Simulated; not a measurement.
# B2La2N2Ni2, a composed functional: a self-consistent calculation at fixed positions

Program: an electronic-structure code (development build), plane waves with its own PAW datasets. The cell is strained, with displaced atoms. It was generated, and needn't be a real material.

## Input

Lengths are in Å, energies in eV and positions fractional. Keys for the starting density, mixing and convergence are left out.

```yaml
crystal:
  lattice:
    - [3.687066, 0.048683, -0.085335]
    - [0.048683, 3.702614, 0.040479]
    - [-0.174788, 0.082911, 7.617149]
  atoms:
    - { symbol: B, position: [0.75639, 0.747025, 0.441059] }
    - { symbol: B, position: [0.25229, 0.246184, 0.557074] }
    - { symbol: La, position: [0.245052, 0.247405, 0.167455] }
    - { symbol: La, position: [0.751996, 0.741134, 0.830562] }
    - { symbol: "N", position: [0.754439, 0.748843, 0.179823] }
    - { symbol: "N", position: [0.250526, 0.248744, 0.819808] }
    - { symbol: Ni, position: [0.754042, 0.259947, 0.494897] }
    - { symbol: Ni, position: [0.251146, 0.735494, 0.506679] }
kpoints:
  mp_grid: { grid: [3, 3, 2], shift: [0, 0, 0] }
magnetization:
  spin_polarized: false
scf:
  occupations: { method: fermi_dirac }
hamiltonian:
  pseudopotentials: { kind: paw }
  xc: { exchange: pbe, correlation: pbe, exx: { coeff: 0.347 } }
basis:
  ecutwfc: 420
```

## Result

The hybrid ran on the mesh above. Its free energy and density were then corrected to a 5×5×3 mesh, by adding the change that a PBE run showed between the two meshes.

- Free energy: -25267.5372 eV per cell, -3158.4422 eV per atom (its zero depends on the PAW datasets)
- Valence electrons: 74
- k-points at the start of the run: 10
- Spin: not polarised

Electrons near each atom are the smooth valence density's integral over a sphere (radii in Å: B 1.15, La 1.40, N 1.02, Ni 1.38). The spheres may overlap, only waves up to 11 Å⁻¹ are summed, and the values aren't ionic charges.

| Atom | Electrons |
|---|---|
| B 1 | 3.27 |
| B 2 | 3.29 |
| La 3 | 8.24 |
| La 4 | 8.24 |
| N 5 | 4.76 |
| N 6 | 4.76 |
| Ni 7 | 18.83 |
| Ni 8 | 18.83 |

Long-wave Fourier components of the smooth valence density, as its integral over the cell times exp(-iG·r), in electrons:

| h k l | d, Å | Re | Im |
|---|---|---|---|
| 0 0 1 | 7.610 | -26.2 | 0.20 |
| 0 0 2 | 3.805 | 21.8 | -0.35 |
| 0 1 0 | 3.701 | -2.50 | -0.04 |
| 1 0 0 | 3.683 | 0.64 | -0.01 |
| 1 0 -1 | 3.377 | -0.85 | 0.20 |
| 0 1 1 | 3.358 | 0.71 | -0.25 |
| 0 1 -1 | 3.299 | 3.45 | 0.24 |
| 1 0 1 | 3.256 | 0.69 | -0.26 |
| 1 0 -2 | 2.710 | 4.11 | 0.00 |
| 0 1 2 | 2.684 | -1.99 | -0.26 |
| 1 1 0 | 2.647 | 11.0 | -0.27 |
| 0 1 -2 | 2.623 | -2.01 | 0.02 |
| 1 0 2 | 2.587 | -3.39 | -0.11 |
| 1 -1 0 | 2.576 | -11.3 | 0.37 |

This state isn't known to be the ground state.
